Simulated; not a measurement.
# Bi2Cl4, PBE: a self-consistent calculation at fixed positions

Program: an electronic-structure code (development build), plane waves with its own PAW datasets. The cell is a known structure type with other elements put in, then strained and with its atoms displaced. It was generated, and needn't be a real material.

## Input

Lengths are in Å, energies in eV and positions fractional. Keys for the starting density, mixing and convergence are left out.

```yaml
crystal:
  lattice:
    - [4.063866, -0.012262, -0.000433]
    - [-0.012262, 4.063542, 0.01905]
    - [-0.001249, 0.054935, 11.698931]
  atoms:
    - { symbol: Bi, position: [0.022056, 0.985497, 0.998572] }
    - { symbol: Bi, position: [0.466388, 0.465653, 0.507291] }
    - { symbol: Cl, position: [0.032521, 0.607483, 0.119424] }
    - { symbol: Cl, position: [0.004711, 0.491414, 0.643699] }
    - { symbol: Cl, position: [0.554604, 0.975001, 0.374184] }
    - { symbol: Cl, position: [0.450543, 0.948741, 0.864402] }
kpoints:
  mp_grid: { grid: [5, 5, 2], shift: [0.0, 0.0, 0.5] }
magnetization:
  spin_polarized: false
scf:
  occupations: { method: fermi_dirac }
  lower_state_search: "off"
hamiltonian:
  pseudopotentials: { kind: paw }
  xc: pbe
basis:
  ecutwfc: 420
```

## Result

- Free energy: -29110.3196 eV per cell, -4851.7199 eV per atom (its zero depends on the PAW datasets)
- Energy extrapolated to zero smearing: -29110.2366 eV per cell
- Valence electrons: 58
- k-points at the start of the run: 25
- Spin: not polarised

Electrons near each atom are the smooth valence density's integral over a sphere (radii in Å: Bi 1.40, Cl 1.28). The spheres may overlap, only waves up to 11 Å⁻¹ are summed, and the values aren't ionic charges.

| Atom | Electrons |
|---|---|
| Bi 1 | 13.22 |
| Bi 2 | 12.78 |
| Cl 3 | 6.52 |
| Cl 4 | 6.25 |
| Cl 5 | 6.24 |
| Cl 6 | 6.29 |

Long-wave Fourier components of the smooth valence density, as its integral over the cell times exp(-iG·r), in electrons:

| h k l | d, Å | Re | Im |
|---|---|---|---|
| 0 0 1 | 11.698 | 0.45 | 1.77 |
| 0 0 2 | 5.849 | 22.5 | -0.70 |
| 1 0 0 | 4.064 | 0.60 | -4.52 |
| 0 1 0 | 4.063 | 1.04 | 3.72 |
| 0 0 3 | 3.900 | 0.94 | -0.73 |
| 0 1 1 | 3.850 | 20.9 | 4.15 |
| 1 0 -1 | 3.839 | 18.1 | -1.90 |
| 1 0 1 | 3.839 | 21.5 | -1.93 |
| 0 1 -1 | 3.827 | 17.5 | 7.09 |
| 0 1 2 | 3.352 | 0.58 | 14.7 |
| 1 0 -2 | 3.338 | 1.28 | 11.6 |
| 1 0 2 | 3.337 | -1.09 | -17.3 |
| 0 1 -2 | 3.323 | 0.18 | -16.7 |
| 0 0 4 | 2.925 | 2.07 | -1.01 |

This state isn't known to be the ground state.
